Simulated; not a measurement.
# Ga2H2Ba, a composed functional: a self-consistent calculation at fixed positions

Program: an electronic-structure code (development build), plane waves with its own PAW datasets. The cell is a known structure type with other elements put in, at an estimated volume. It was generated, and needn't be a real material.

## Input

Lengths are in Å, energies in eV and positions fractional. Keys for the starting density, mixing and convergence are left out.

```yaml
crystal:
  lattice:
    - [2.286251, 3.959901, 0.0]
    - [-2.286251, 3.959901, 0.0]
    - [0.0, 0.0, 4.890784]
  atoms:
    - { symbol: Ga, position: [0.3333, 0.3334, 0.4656] }
    - { symbol: Ga, position: [0.6667, 0.6666, 0.5344] }
    - { symbol: H, position: [0.3333, 0.3334, 0.1067] }
    - { symbol: H, position: [0.6667, 0.6666, 0.8933] }
    - { symbol: Ba, position: [0.0, 0.0, 0.0] }
kpoints:
  mp_grid: { grid: [3, 3, 3], shift: [0, 0, 0] }
magnetization:
  spin_polarized: false
scf:
  occupations: { method: fermi_dirac }
hamiltonian:
  pseudopotentials: { kind: paw }
  xc:
    exchange: hjs_pbesol
    correlation: pbesol
    exx: { coeff: 0.194, omega: 0.155 }
basis:
  ecutwfc: 420
```

## Result

The hybrid ran on the mesh above. Its free energy and density were then corrected to a 5×5×4 mesh, by adding the change that a PBEsol run showed between the two meshes.

- Free energy: -13423.1401 eV per cell, -2684.6280 eV per atom (its zero depends on the PAW datasets)
- Valence electrons: 38
- k-points at the start of the run: 10
- Spin: not polarised

Electrons near each atom are the smooth valence density's integral over a sphere (radii in Å: Ga 1.40, H 0.66, Ba 1.40). The spheres may overlap, only waves up to 11 Å⁻¹ are summed, and the values aren't ionic charges.

| Atom | Electrons |
|---|---|
| Ga 1 | 12.05 |
| Ga 2 | 12.05 |
| H 3 | 0.65 |
| H 4 | 0.65 |
| Ba 5 | 7.35 |

Long-wave Fourier components of the smooth valence density, as its integral over the cell times exp(-iG·r), in electrons:

| h k l | d, Å | Re | Im |
|---|---|---|---|
| 0 0 1 | 4.891 | -14.1 | 0.00 |
| 0 1 0 | 3.960 | -6.09 | 0.00 |
| 1 0 0 | 3.960 | -6.07 | 0.00 |
| 1 1 0 | 3.960 | -6.07 | 0.00 |
| 0 1 1 | 3.078 | 7.79 | 0.00 |
| 0 1 -1 | 3.078 | 16.2 | 0.00 |
| 1 0 1 | 3.078 | 7.77 | 0.00 |
| 1 0 -1 | 3.078 | 16.2 | 0.00 |
| 1 1 1 | 3.078 | 16.2 | 0.00 |
| 1 1 -1 | 3.078 | 7.77 | 0.00 |
| 0 0 2 | 2.445 | 17.1 | 0.00 |
| 1 2 0 | 2.286 | 18.0 | 0.00 |
| 1 -1 0 | 2.286 | 18.0 | 0.00 |
| 2 1 0 | 2.286 | 18.0 | 0.00 |

This state isn't known to be the ground state.
